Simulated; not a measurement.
# Mn4Sr, LDA with spin-orbit coupling: a self-consistent calculation at fixed positions

Program: an electronic-structure code (development build), plane waves with its own PAW datasets. The cell is a known structure type with other elements put in, at an estimated volume. It was generated, and needn't be a real material.

## Input

Lengths are in Å, energies in eV and positions fractional. Keys for the starting density, mixing and convergence are left out.

```yaml
crystal:
  lattice:
    - [0.0, 4.43723776, 0.0]
    - [4.43723776, 0.0, 0.0]
    - [2.21861888, 2.21861888, -5.53849107]
  atoms:
    - { symbol: Mn, position: [0.75, 0.25, 0.5], spin: 4.5, spin_axis: [0.0, 1.0, 0.0] }
    - { symbol: Mn, position: [0.25, 0.75, 0.5], spin: 4.5, spin_axis: [0.0, 1.0, 0.0] }
    - { symbol: Mn, position: [0.39572, 0.39572, 0.20856], spin: 4.5, spin_axis: [0.0, 1.0, 0.0] }
    - { symbol: Mn, position: [0.60428, 0.60428, 0.79144], spin: 4.5, spin_axis: [0.0, 1.0, 0.0] }
    - { symbol: Sr, position: [0.0, 0.0, 0.0] }
kpoints:
  mp_grid: { grid: [5, 5, 3], shift: [0.0, 0.0, 0.0] }
magnetization:
  noncollinear: true
  spin_orbit: true
scf:
  occupations: { method: fermi_dirac, width: 0.1449 }
hamiltonian:
  pseudopotentials: { kind: paw_fr }
  xc: lda
basis:
  ecutwfc: 420
```

## Result

- Free energy: -18805.2682 eV per cell, -3761.0536 eV per atom (its zero depends on the PAW datasets)
- Energy extrapolated to zero smearing: -18805.0422 eV per cell
- Valence electrons: 70
- k-points at the start of the run: 38
- Spin: spinor wavefunctions
- Total spin moment of the cell: about (-1.2, 2.1, 0.0) μB

Electrons near each atom are the smooth valence density's integral over a sphere (radii in Å: Mn 1.40, Sr 1.40). The spheres may overlap, only waves up to 11 Å⁻¹ are summed, and the values aren't ionic charges. The spin moments are the program's own, under a smooth weight round each atom that overlaps its neighbours', so an atom can show some of a neighbour's spin and they needn't add up to the total.

| Atom | Electrons | Spin moment (x, y, z), μB |
|---|---|---|
| Mn 1 | 14.02 | -1.66, 2.91, -0.01 |
| Mn 2 | 14.02 | -1.66, 2.91, -0.01 |
| Mn 3 | 14.33 | 1.16, -2.02, 0.00 |
| Mn 4 | 14.33 | 1.16, -2.02, 0.00 |
| Sr 5 | 8.05 | -0.01, 0.02, 0.00 |

Long-wave Fourier components of the smooth valence density, as its integral over the cell times exp(-iG·r), in electrons:

| h k l | d, Å | Re | Im |
|---|---|---|---|
| 0 0 1 | 5.538 | -12.0 | 0.00 |
| 0 1 0 | 4.119 | -13.0 | 0.00 |
| 0 1 1 | 4.119 | -13.0 | 0.00 |
| 1 0 0 | 4.119 | -13.0 | 0.00 |
| 1 0 1 | 4.119 | -13.0 | 0.00 |
| 1 1 1 | 3.138 | 4.99 | 0.00 |
| 1 -1 0 | 3.138 | 4.99 | 0.00 |
| 0 1 2 | 2.838 | 12.0 | 0.00 |
| 0 1 -1 | 2.838 | 12.0 | 0.00 |
| 1 0 2 | 2.838 | 12.0 | 0.00 |
| 1 0 -1 | 2.838 | 12.0 | 0.00 |
| 0 0 2 | 2.769 | 6.97 | 0.00 |
| 1 1 0 | 2.730 | 28.5 | 0.00 |
| 1 1 2 | 2.730 | 28.5 | 0.00 |

A later search on this cell and these settings reached a lower state, so the state above isn't the ground state.
